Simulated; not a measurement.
# O8Ag4Ga4, PBE: a self-consistent calculation at fixed positions

Program: an electronic-structure code (development build), plane waves with its own PAW datasets. The cell is a slab in vacuum. It was generated, and needn't be a real material.

## Input

Lengths are in Å, energies in eV and positions fractional. Keys for the starting density, mixing and convergence are left out.

```yaml
crystal:
  lattice:
    - [3.071346, 0.0, 0.0]
    - [-1.61243, 12.682897, 0.0]
    - [0.0, 0.0, 20.84366163]
  atoms:
    - { symbol: O, position: [0.504002, 0.049546, 0.43912499] }
    - { symbol: O, position: [0.024971, 0.015322, 0.55760431] }
    - { symbol: O, position: [0.764177, 0.557614, 0.42853956] }
    - { symbol: O, position: [0.276375, 0.509033, 0.5273503] }
    - { symbol: O, position: [0.774098, 0.402276, 0.47793563] }
    - { symbol: O, position: [0.259917, 0.353217, 0.61095999] }
    - { symbol: O, position: [0.90378, 0.88517, 0.46037741] }
    - { symbol: O, position: [0.581326, 0.866949, 0.57621556] }
    - { symbol: Ag, position: [0.636684, 0.197148, 0.45190163] }
    - { symbol: Ag, position: [0.188231, 0.180458, 0.58001922] }
    - { symbol: Ag, position: [0.935447, 0.747129, 0.44484157] }
    - { symbol: Ag, position: [0.392851, 0.687554, 0.55964814] }
    - { symbol: Ga, position: [0.051315, 0.989593, 0.38904001] }
    - { symbol: Ga, position: [0.614916, 0.980192, 0.51667401] }
    - { symbol: Ga, position: [0.335636, 0.472426, 0.45174138] }
    - { symbol: Ga, position: [0.795243, 0.435424, 0.57511817] }
kpoints:
  mp_grid: { grid: [6, 2, 1], shift: [0.5, 0.0, 0.0] }
magnetization:
  spin_polarized: false
scf:
  occupations: { method: fermi_dirac }
hamiltonian:
  pseudopotentials: { kind: paw }
  xc: pbe
basis:
  ecutwfc: 420
efield:
  axis: 3
  dipole_correction: true
```

## Result

- Free energy: -50018.2296 eV per cell, -3126.1393 eV per atom (its zero depends on the PAW datasets)
- Energy extrapolated to zero smearing: -50018.1016 eV per cell
- Valence electrons: 176
- k-points at the start of the run: 6
- Spin: not polarised

Electrons near each atom are the smooth valence density's integral over a sphere (radii in Å: O 0.95, Ag 1.40, Ga 1.40). The spheres may overlap, only waves up to 11 Å⁻¹ are summed, and the values aren't ionic charges.

| Atom | Electrons |
|---|---|
| O 1 | 5.83 |
| O 2 | 5.87 |
| O 3 | 5.69 |
| O 4 | 5.84 |
| O 5 | 5.74 |
| O 6 | 5.57 |
| O 7 | 5.77 |
| O 8 | 5.40 |
| Ag 9 | 18.17 |
| Ag 10 | 17.92 |
| Ag 11 | 18.31 |
| Ag 12 | 17.83 |
| Ga 13 | 12.34 |
| Ga 14 | 14.20 |
| Ga 15 | 14.48 |
| Ga 16 | 12.44 |

Long-wave Fourier components of the smooth valence density, as the integral over the cell of the density times exp(-iG·r), in electrons:

| h k l | d, Å | Re | Im |
|---|---|---|---|
| 0 0 1 | 20.844 | -160 | 1.70 |
| 0 1 0 | 12.683 | 7.64 | -3.11 |
| 0 1 1 | 10.835 | 0.96 | -6.53 |
| 0 1 -1 | 10.835 | -12.6 | 9.74 |
| 0 0 2 | 10.422 | 117 | -2.55 |
| 0 1 2 | 8.052 | -8.60 | 13.6 |
| 0 1 -2 | 8.052 | 11.4 | -9.48 |
| 0 0 3 | 6.948 | -61.2 | 1.60 |
| 0 2 0 | 6.341 | 8.78 | -6.11 |
| 0 1 3 | 6.093 | 10.9 | -14.2 |
| 0 1 -3 | 6.093 | -5.19 | 2.51 |
| 0 2 1 | 6.067 | -8.85 | -2.11 |
| 0 2 -1 | 6.067 | -6.40 | 14.2 |
| 0 2 2 | 5.417 | 6.41 | 5.92 |

This state isn't known to be the ground state.
